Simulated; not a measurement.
# Ni2SrSb2, a composed functional: a self-consistent calculation at fixed positions

Program: an electronic-structure code (development build), plane waves with its own PAW datasets. The cell matches entry 1538260 of the Crystallography Open Database, at 0.986 times its volume per atom.

## Input

Lengths are in Å, energies in eV and positions fractional. Keys for the starting density, mixing and convergence are left out.

```yaml
crystal:
  lattice:
    - [0.0, 4.398648, 0.0]
    - [4.398648, 0.0, 0.0]
    - [2.199324, 2.199324, -5.313706]
  atoms:
    - { symbol: Ni, position: [0.75, 0.25, 0.5], spin: 2.0 }
    - { symbol: Ni, position: [0.25, 0.75, 0.5], spin: 2.0 }
    - { symbol: Sr, position: [0.0, 0.0, 0.0] }
    - { symbol: Sb, position: [0.375, 0.375, 0.25] }
    - { symbol: Sb, position: [0.625, 0.625, 0.75] }
kpoints:
  mp_grid: { grid: [3, 3, 2], shift: [0, 0, 0] }
magnetization:
  spin_polarized: true
scf:
  occupations: { method: fermi_dirac }
hamiltonian:
  pseudopotentials: { kind: paw }
  xc:
    exchange: pbe
    correlation: pbe
    exx: { coeff: 0.186, omega: 0.226 }
basis:
  ecutwfc: 420
```

## Result

The hybrid ran on the mesh above. Its free energy and density were then corrected to a 5×5×4 mesh, by adding the change that a PBE run showed between the two meshes.

- Free energy: -28200.3435 eV per cell, -5640.0687 eV per atom (its zero depends on the PAW datasets)
- Valence electrons: 76
- k-points at the start of the run: 8
- Spin: collinear, with every site's spin moment under 0.01 μB

Electrons near each atom are the smooth valence density's integral over a sphere (radii in Å: Ni 1.38, Sr 1.40, Sb 1.40). The spheres may overlap, only waves up to 11 Å⁻¹ are summed, and the values aren't ionic charges.

| Atom | Electrons |
|---|---|
| Ni 1 | 17.70 |
| Ni 2 | 17.70 |
| Sr 3 | 8.05 |
| Sb 4 | 13.36 |
| Sb 5 | 13.36 |

Long-wave Fourier components of the smooth valence density, as the integral over the cell of the density times exp(-iG·r), in electrons:

| h k l | d, Å | Re | Im |
|---|---|---|---|
| 0 0 1 | 5.314 | -25.4 | 0.00 |
| 0 1 0 | 4.064 | -9.24 | 0.00 |
| 0 1 1 | 4.064 | -9.24 | 0.00 |
| 1 0 0 | 4.064 | -9.24 | 0.00 |
| 1 0 1 | 4.064 | -9.24 | 0.00 |
| 1 1 1 | 3.110 | -4.84 | 0.00 |
| 1 -1 0 | 3.110 | -4.84 | 0.00 |
| 0 1 2 | 2.759 | 15.8 | 0.00 |
| 0 1 -1 | 2.759 | 15.8 | 0.00 |
| 1 0 2 | 2.759 | 15.8 | 0.00 |
| 1 0 -1 | 2.759 | 15.8 | 0.00 |
| 1 1 0 | 2.684 | 29.8 | 0.00 |
| 1 1 2 | 2.684 | 29.8 | 0.00 |
| 1 -1 1 | 2.684 | 29.8 | 0.00 |

This state isn't known to be the ground state.
